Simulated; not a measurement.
# Rb2CoCl4, LDA with spin-orbit coupling: a self-consistent calculation at fixed positions

Program: an electronic-structure code (development build), plane waves with its own PAW datasets. The cell is a known structure type with other elements put in, at an estimated volume. It was generated, and needn't be a real material.

## Input

Lengths are in Å, energies in eV and positions fractional. Keys for the starting density, mixing and convergence are left out.

```yaml
crystal:
  lattice:
    - [0.0, 5.0619502, 0.0]
    - [5.0619502, 0.0, 0.0]
    - [2.53097461, 2.53097461, -7.76175544]
  atoms:
    - { symbol: Rb, position: [0.362, 0.362, 0.276] }
    - { symbol: Rb, position: [0.638, 0.638, 0.724] }
    - { symbol: Co, position: [0.0, 0.0, 0.0], spin: 3, spin_axis: [0.50957, -0.69006, -0.51397] }
    - { symbol: Cl, position: [0.6544, 0.1544, 0.6912] }
    - { symbol: Cl, position: [0.1544, 0.6544, 0.6912] }
    - { symbol: Cl, position: [0.3456, 0.8456, 0.3088] }
    - { symbol: Cl, position: [0.8456, 0.3456, 0.3088] }
kpoints:
  mp_grid: { grid: [4, 4, 3], shift: [0.5, 0.5, 0.5] }
magnetization:
  noncollinear: true
  spin_orbit: true
scf:
  occupations: { method: fermi_dirac, width: 0.0161 }
hamiltonian:
  pseudopotentials: { kind: paw_fr }
  xc: lda
basis:
  ecutwfc: 420
```

## Result

- Free energy: -15579.5703 eV per cell, -2225.6529 eV per atom (its zero depends on the PAW datasets)
- Energy extrapolated to zero smearing: -15579.5637 eV per cell
- Valence electrons: 63
- k-points at the start of the run: 24
- Spin: spinor wavefunctions
- Total spin moment of the cell: about (-0.5, -0.1, -2.9) μB

Electrons near each atom are the smooth valence density's integral over a sphere (radii in Å: Rb 1.40, Co 1.39, Cl 1.28). The spheres may overlap, only waves up to 11 Å⁻¹ are summed, and the values aren't ionic charges. The spin moments are the program's own, under a smooth weight round each atom that overlaps its neighbours', so an atom can show some of a neighbour's spin and they needn't add up to the total.

| Atom | Electrons | Spin moment (x, y, z), μB |
|---|---|---|
| Rb 1 | 7.78 | 0.00, 0.00, -0.05 |
| Rb 2 | 7.78 | 0.00, 0.00, -0.05 |
| Co 3 | 15.49 | -0.39, -0.04, -2.08 |
| Cl 4 | 6.20 | -0.01, 0.00, -0.12 |
| Cl 5 | 6.20 | -0.01, 0.00, -0.12 |
| Cl 6 | 6.20 | -0.01, 0.00, -0.12 |
| Cl 7 | 6.20 | -0.01, 0.00, -0.12 |

Long-wave Fourier components of the smooth valence density, as the integral over the cell of the density times exp(-iG·r), in electrons:

| h k l | d, Å | Re | Im |
|---|---|---|---|
| 0 0 1 | 7.762 | 4.08 | 0.00 |
| 0 1 0 | 4.813 | 6.41 | 0.00 |
| 1 0 0 | 4.813 | 6.41 | 0.00 |
| 0 1 1 | 4.813 | 6.41 | 0.00 |
| 1 0 1 | 4.813 | 6.41 | 0.00 |
| 0 0 2 | 3.881 | -10.9 | 0.00 |
| 0 1 -1 | 3.619 | 22.3 | 0.00 |
| 1 0 -1 | 3.619 | 22.3 | 0.00 |
| 0 1 2 | 3.619 | 22.3 | 0.00 |
| 1 0 2 | 3.619 | 22.3 | 0.00 |
| 1 -1 0 | 3.579 | 6.13 | 0.00 |
| 1 1 1 | 3.579 | 6.14 | 0.00 |
| 1 1 0 | 3.250 | 17.0 | 0.00 |
| 1 -1 1 | 3.250 | 17.0 | 0.00 |

This state isn't known to be the ground state.
